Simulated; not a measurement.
# Os4Sb8, a composed functional: a self-consistent calculation at fixed positions

Program: an electronic-structure code (development build), plane waves with its own PAW datasets. The cell is a slab in vacuum. It was generated, and needn't be a real material.

## Input

Lengths are in Å, energies in eV and positions fractional. Keys for the starting density, mixing and convergence are left out.

```yaml
crystal:
  lattice:
    - [14.161745, 0.0, 0.0]
    - [-0.888587, -6.337624, 0.0]
    - [0.0, 0.0, 10.368261]
  atoms:
    - { symbol: Os, position: [0.909793, 0.149488, 0.213536] }
    - { symbol: Os, position: [0.617088, 0.145064, 0.064988] }
    - { symbol: Os, position: [0.401577, 0.560711, 0.179378] }
    - { symbol: Os, position: [0.128698, 0.732521, 0.09371] }
    - { symbol: Sb, position: [0.179494, 0.104857, 0.091654] }
    - { symbol: Sb, position: [0.448986, 0.236871, 0.120813] }
    - { symbol: Sb, position: [0.540688, 0.790258, 0.063316] }
    - { symbol: Sb, position: [0.301375, 0.636954, 0.030931] }
    - { symbol: Sb, position: [0.052449, 0.306178, 0.065269] }
    - { symbol: Sb, position: [0.780113, 0.114995, 0.033313] }
    - { symbol: Sb, position: [0.697521, 0.595051, 0.083398] }
    - { symbol: Sb, position: [0.946923, 0.784379, 0.112787] }
kpoints:
  mp_grid: { grid: [2, 3, 1], shift: [0.0, 0.0, 0.0] }
magnetization:
  spin_polarized: false
scf:
  occupations: { method: fermi_dirac, width: 0.0381 }
  lower_state_search: "off"
hamiltonian:
  pseudopotentials: { kind: paw }
  xc: { exchange: { slater: 0.78, b88: 0.22 }, correlation: lyp }
basis:
  ecutwfc: 420
```

## Result

- Free energy: -94979.4877 eV per cell, -7914.9573 eV per atom (its zero depends on the PAW datasets)
- Energy extrapolated to zero smearing: -94979.4510 eV per cell
- Valence electrons: 184
- k-points at the start of the run: 4
- Spin: not polarised

Electrons near each atom are the smooth valence density's integral over a sphere (radii in Å: Os 1.40, Sb 1.40). The spheres may overlap, only waves up to 11 Å⁻¹ are summed, and the values aren't ionic charges.

| Atom | Electrons |
|---|---|
| Os 1 | 14.62 |
| Os 2 | 14.99 |
| Os 3 | 15.22 |
| Os 4 | 14.79 |
| Sb 5 | 13.42 |
| Sb 6 | 13.28 |
| Sb 7 | 13.37 |
| Sb 8 | 13.46 |
| Sb 9 | 13.33 |
| Sb 10 | 13.25 |
| Sb 11 | 12.99 |
| Sb 12 | 13.01 |

Long-wave Fourier components of the smooth valence density, as its integral over the cell times exp(-iG·r), in electrons:

| h k l | d, Å | Re | Im |
|---|---|---|---|
| 1 0 0 | 14.025 | -1.07 | -1.20 |
| 0 0 1 | 10.368 | 136 | -93.6 |
| 1 0 1 | 8.337 | -6.95 | -3.73 |
| 1 0 -1 | 8.337 | -2.00 | 1.80 |
| 2 0 0 | 7.012 | 12.8 | -6.58 |
| 0 1 0 | 6.338 | 5.82 | -2.42 |
| 1 -1 0 | 6.102 | 1.70 | 25.2 |
| 2 0 1 | 5.809 | 10.1 | -37.4 |
| 2 0 -1 | 5.809 | -7.07 | -2.03 |
| 1 1 0 | 5.496 | 30.2 | 13.6 |
| 0 1 1 | 5.407 | 1.07 | 0.95 |
| 0 1 -1 | 5.407 | 8.86 | 3.94 |
| 1 -1 1 | 5.259 | 4.37 | 3.93 |
| 1 -1 -1 | 5.259 | -14.8 | 25.3 |

This state isn't known to be the ground state.
